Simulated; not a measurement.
# La2Mn2Rb2O6, r2SCAN: a self-consistent calculation at fixed positions

Program: an electronic-structure code (development build), plane waves with its own PAW datasets. The cell is a known structure type with other elements put in, at an estimated volume. It was generated, and needn't be a real material.

## Input

Lengths are in Å, energies in eV and positions fractional. Keys for the starting density, mixing and convergence are left out.

```yaml
crystal:
  lattice:
    - [0.0, 4.06251039, 0.0]
    - [6.84386124, -2.0312552, 0.0]
    - [2.04645875, 0.0, -7.30792987]
  atoms:
    - { symbol: La, position: [0.65026, 0.30052, 0.91728] }
    - { symbol: La, position: [0.34974, 0.69948, 0.08272] }
    - { symbol: Mn, position: [0.00608, 0.01216, 0.22541] }
    - { symbol: Mn, position: [0.99392, 0.98784, 0.77459] }
    - { symbol: Rb, position: [0.35744, 0.71488, 0.5652] }
    - { symbol: Rb, position: [0.64256, 0.28512, 0.4348] }
    - { symbol: O, position: [0.8345, 0.669, 0.8642] }
    - { symbol: O, position: [0.1655, 0.331, 0.1358] }
    - { symbol: O, position: [0.4941, 0.9882, 0.797] }
    - { symbol: O, position: [0.5059, 0.0118, 0.203] }
    - { symbol: O, position: [0.151, 0.302, 0.7138] }
    - { symbol: O, position: [0.849, 0.698, 0.2862] }
kpoints:
  mp_grid: { grid: [5, 3, 3], shift: [0.0, 0.0, 0.0] }
magnetization:
  spin_polarized: false
scf:
  occupations: { method: fermi_dirac, width: 0.0125 }
  lower_state_search: "off"
hamiltonian:
  pseudopotentials: { kind: paw }
  xc: r2scan
basis:
  ecutwfc: 500
```

## Result

- Free energy: -30312.9793 eV per cell, -2526.0816 eV per atom (its zero depends on the PAW datasets)
- Energy extrapolated to zero smearing: -30312.9763 eV per cell
- Valence electrons: 106
- k-points at the start of the run: 23
- Spin: not polarised

Electrons near each atom are the smooth valence density's integral over a sphere (radii in Å: La 1.40, Mn 1.40, Rb 1.40, O 0.95). The spheres may overlap, only waves up to 11 Å⁻¹ are summed, and the values aren't ionic charges.

| Atom | Electrons |
|---|---|
| La 1 | 8.17 |
| La 2 | 8.17 |
| Mn 3 | 14.48 |
| Mn 4 | 14.48 |
| Rb 5 | 7.52 |
| Rb 6 | 7.52 |
| O 7 | 5.64 |
| O 8 | 5.64 |
| O 9 | 5.67 |
| O 10 | 5.67 |
| O 11 | 5.62 |
| O 12 | 5.62 |

Long-wave Fourier components of the smooth valence density, as its integral over the cell times exp(-iG·r), in electrons:

| h k l | d, Å | Re | Im |
|---|---|---|---|
| 0 0 1 | 7.308 | 14.1 | 0.00 |
| 0 1 0 | 6.590 | 20.8 | 0.00 |
| 0 1 1 | 5.721 | 5.33 | 0.00 |
| 0 1 -1 | 4.346 | 1.40 | 0.00 |
| 1 0 0 | 3.882 | 11.0 | 0.00 |
| 1 -1 0 | 3.882 | 11.0 | 0.00 |
| 0 0 2 | 3.654 | -28.0 | 0.00 |
| 0 1 2 | 3.639 | -27.3 | 0.00 |
| 1 0 1 | 3.547 | 3.18 | 0.00 |
| 1 -1 -1 | 3.547 | 3.18 | 0.00 |
| 0 2 1 | 3.363 | 0.41 | 0.00 |
| 1 0 -1 | 3.321 | 3.06 | 0.00 |
| 1 -1 1 | 3.321 | 3.06 | 0.00 |
| 0 2 0 | 3.295 | 2.22 | 0.00 |

This state isn't known to be the ground state.
